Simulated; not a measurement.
# LiSi2OsO6, LDA: a self-consistent calculation at fixed positions

Program: an electronic-structure code (development build), plane waves with its own PAW datasets. The cell is a known structure type with other elements put in, at an estimated volume. It was generated, and needn't be a real material.

## Input

Lengths are in Å, energies in eV and positions fractional. Keys for the starting density, mixing and convergence are left out.

```yaml
crystal:
  lattice:
    - [0.0, 3.572681, 3.572681]
    - [3.572681, 0.0, 3.572681]
    - [3.572681, 3.572681, 0.0]
  atoms:
    - { symbol: Li, position: [0.5, 0.5, 0.5] }
    - { symbol: Si, position: [0.25, 0.25, 0.25] }
    - { symbol: Si, position: [0.75, 0.75, 0.75] }
    - { symbol: Os, position: [0.0, 0.0, 0.0] }
    - { symbol: O, position: [0.767, 0.233, 0.233] }
    - { symbol: O, position: [0.233, 0.767, 0.233] }
    - { symbol: O, position: [0.233, 0.767, 0.767] }
    - { symbol: O, position: [0.767, 0.233, 0.767] }
    - { symbol: O, position: [0.233, 0.233, 0.767] }
    - { symbol: O, position: [0.767, 0.767, 0.233] }
kpoints:
  mp_grid: { grid: [4, 4, 4], shift: [0.0, 0.0, 0.0] }
magnetization:
  spin_polarized: false
scf:
  occupations: { method: tetrahedron }
  lower_state_search: "off"
hamiltonian:
  pseudopotentials: { kind: paw }
  xc: lda
basis:
  ecutwfc: 420
```

## Result

- Free energy: -15856.2776 eV per cell, -1585.6278 eV per atom (its zero depends on the PAW datasets)
- Valence electrons: 63
- k-points at the start of the run: 8
- Spin: not polarised

Electrons near each atom are the smooth valence density's integral over a sphere (radii in Å: Li 1.40, Si 1.40, Os 1.40, O 0.95). The spheres may overlap, only waves up to 11 Å⁻¹ are summed, and the values aren't ionic charges.

| Atom | Electrons |
|---|---|
| Li 1 | 4.82 |
| Si 2 | 2.66 |
| Si 3 | 2.66 |
| Os 4 | 20.10 |
| O 5 | 5.97 |
| O 6 | 5.97 |
| O 7 | 5.97 |
| O 8 | 5.97 |
| O 9 | 5.97 |
| O 10 | 5.97 |

Long-wave Fourier components of the smooth valence density, as its integral over the cell times exp(-iG·r), in electrons:

| h k l | d, Å | Re | Im |
|---|---|---|---|
| 0 1 0 | 4.125 | 12.3 | 0.00 |
| 1 0 0 | 4.125 | 12.3 | 0.00 |
| 0 0 1 | 4.125 | 12.3 | 0.00 |
| 1 1 1 | 4.125 | 12.3 | 0.00 |
| 0 1 1 | 3.573 | 19.6 | 0.00 |
| 1 0 1 | 3.573 | 19.6 | 0.00 |
| 1 1 0 | 3.573 | 19.6 | 0.00 |
| 1 2 1 | 2.526 | 2.52 | 0.00 |
| 2 1 1 | 2.526 | 2.52 | 0.00 |
| 0 1 -1 | 2.526 | 2.52 | 0.00 |
| 1 0 -1 | 2.526 | 2.52 | 0.00 |
| 1 1 2 | 2.526 | 2.52 | 0.00 |
| 1 -1 0 | 2.526 | 2.52 | 0.00 |
| 0 2 1 | 2.154 | 3.59 | 0.00 |

This state isn't known to be the ground state.
